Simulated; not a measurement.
# Sb, PBE: a self-consistent calculation at fixed positions

Program: an electronic-structure code (development build), plane waves with its own PAW datasets. The system is an isolated atom, molecule or cluster in a periodic box.

## Input

Lengths are in Å, energies in eV and positions fractional. Keys for the starting density, mixing and convergence are left out.

```yaml
crystal:
  lattice:
    - [8.89358, 0.0, 0.0]
    - [0.0, 5.360067, 0.0]
    - [0.0, 0.0, 9.09696]
  atoms:
    - { symbol: Sb, position: [0.62861, 0.9313, 0.329211] }
kpoints:
  mp_grid: { grid: [1, 1, 1], shift: [0.0, 0.0, 0.0] }
magnetization:
  spin_polarized: false
scf:
  occupations: { method: fermi_dirac }
  lower_state_search: "off"
hamiltonian:
  pseudopotentials: { kind: paw }
  xc: pbe
basis:
  ecutwfc: 420
```

## Result

- Free energy: -6480.6622 eV per cell, -6480.6622 eV per atom (its zero depends on the PAW datasets)
- Energy extrapolated to zero smearing: -6480.4696 eV per cell
- Valence electrons: 15
- k-points at the start of the run: 1
- Spin: not polarised

Electrons near each atom are the smooth valence density's integral over a sphere (radii in Å: Sb 1.40). The spheres may overlap, only waves up to 11 Å⁻¹ are summed, and the values aren't ionic charges.

| Atom | Electrons |
|---|---|
| Sb 1 | 12.79 |

Long-wave Fourier components of the smooth valence density, as its integral over the cell times exp(-iG·r), in electrons:

| h k l | d, Å | Re | Im |
|---|---|---|---|
| 0 0 1 | 9.097 | -6.62 | -12.2 |
| 1 0 0 | 8.894 | -9.55 | 9.99 |
| 1 0 1 | 6.359 | 12.4 | 3.37 |
| 1 0 -1 | 6.359 | -3.93 | -12.2 |
| 0 1 0 | 5.360 | 11.3 | 5.20 |
| 0 1 1 | 4.618 | -0.77 | -11.6 |
| 0 1 -1 | 4.618 | -9.35 | 6.98 |
| 1 1 0 | 4.591 | -10.8 | 4.28 |
| 1 -1 0 | 4.591 | -3.78 | 11.0 |
| 0 0 2 | 4.548 | -6.17 | 9.51 |
| 2 0 0 | 4.447 | -0.51 | -11.2 |
| 1 1 1 | 4.098 | 8.41 | 7.03 |
| 1 1 -1 | 4.098 | 1.33 | -10.9 |
| 1 -1 1 | 4.098 | 10.8 | -1.82 |

This state isn't known to be the ground state.
